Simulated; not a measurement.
# Pd3Lu, PBE: a self-consistent calculation at fixed positions

Program: an electronic-structure code (development build), plane waves with its own PAW datasets. The cell is a crystal's, with a point defect. It was generated, and needn't be a real material.

## Input

Lengths are in Å, energies in eV and positions fractional. Keys for the starting density, mixing and convergence are left out.

```yaml
crystal:
  lattice:
    - [3.963891, 0.10365, -0.044341]
    - [0.10365, 4.117492, -0.043551]
    - [-0.044341, -0.043551, 4.039856]
  atoms:
    - { symbol: Pd, position: [0.990495, 0.507174, 0.507776] }
    - { symbol: Pd, position: [0.502633, 0.021232, 0.499585] }
    - { symbol: Pd, position: [0.530799, 0.50336, 0.01377] }
    - { symbol: Lu, position: [0.010334, 0.985684, 0.967916] }
kpoints:
  mp_grid: { grid: [5, 5, 5], shift: [0.0, 0.0, 0.5] }
magnetization:
  spin_polarized: false
scf:
  occupations: { method: fermi_dirac }
  lower_state_search: "off"
hamiltonian:
  pseudopotentials: { kind: paw }
  xc: pbe
basis:
  ecutwfc: 420
```

## Result

- Free energy: -35654.2408 eV per cell, -8913.5602 eV per atom (its zero depends on the PAW datasets)
- Energy extrapolated to zero smearing: -35654.2071 eV per cell
- Valence electrons: 79
- k-points at the start of the run: 63
- Spin: not polarised

Electrons near each atom are the smooth valence density's integral over a sphere (radii in Å: Pd 1.40, Lu 1.40). The spheres may overlap, only waves up to 11 Å⁻¹ are summed, and the values aren't ionic charges.

| Atom | Electrons |
|---|---|
| Pd 1 | 17.42 |
| Pd 2 | 17.42 |
| Pd 3 | 17.42 |
| Lu 4 | 23.11 |

Long-wave Fourier components of the smooth valence density, as its integral over the cell times exp(-iG·r), in electrons:

| h k l | d, Å | Re | Im |
|---|---|---|---|
| 0 1 0 | 4.113 | 5.64 | 0.87 |
| 0 0 1 | 4.038 | 5.37 | 3.45 |
| 1 0 0 | 3.959 | 5.98 | 2.46 |
| 1 1 0 | 2.928 | 5.38 | -0.47 |
| 0 1 -1 | 2.912 | 5.54 | -1.05 |
| 1 0 -1 | 2.858 | 5.05 | -4.63 |
| 0 1 1 | 2.852 | 4.90 | 6.41 |
| 1 0 1 | 2.797 | 5.75 | 5.03 |
| 1 -1 0 | 2.782 | 5.24 | -6.83 |
| 1 1 -1 | 2.405 | 42.6 | -4.63 |
| 1 1 1 | 2.337 | 40.9 | -1.12 |
| 1 -1 -1 | 2.292 | 39.8 | -3.34 |
| 1 -1 1 | 2.290 | 40.5 | -0.07 |
| 0 2 0 | 2.056 | 35.5 | -0.76 |

This state isn't known to be the ground state.
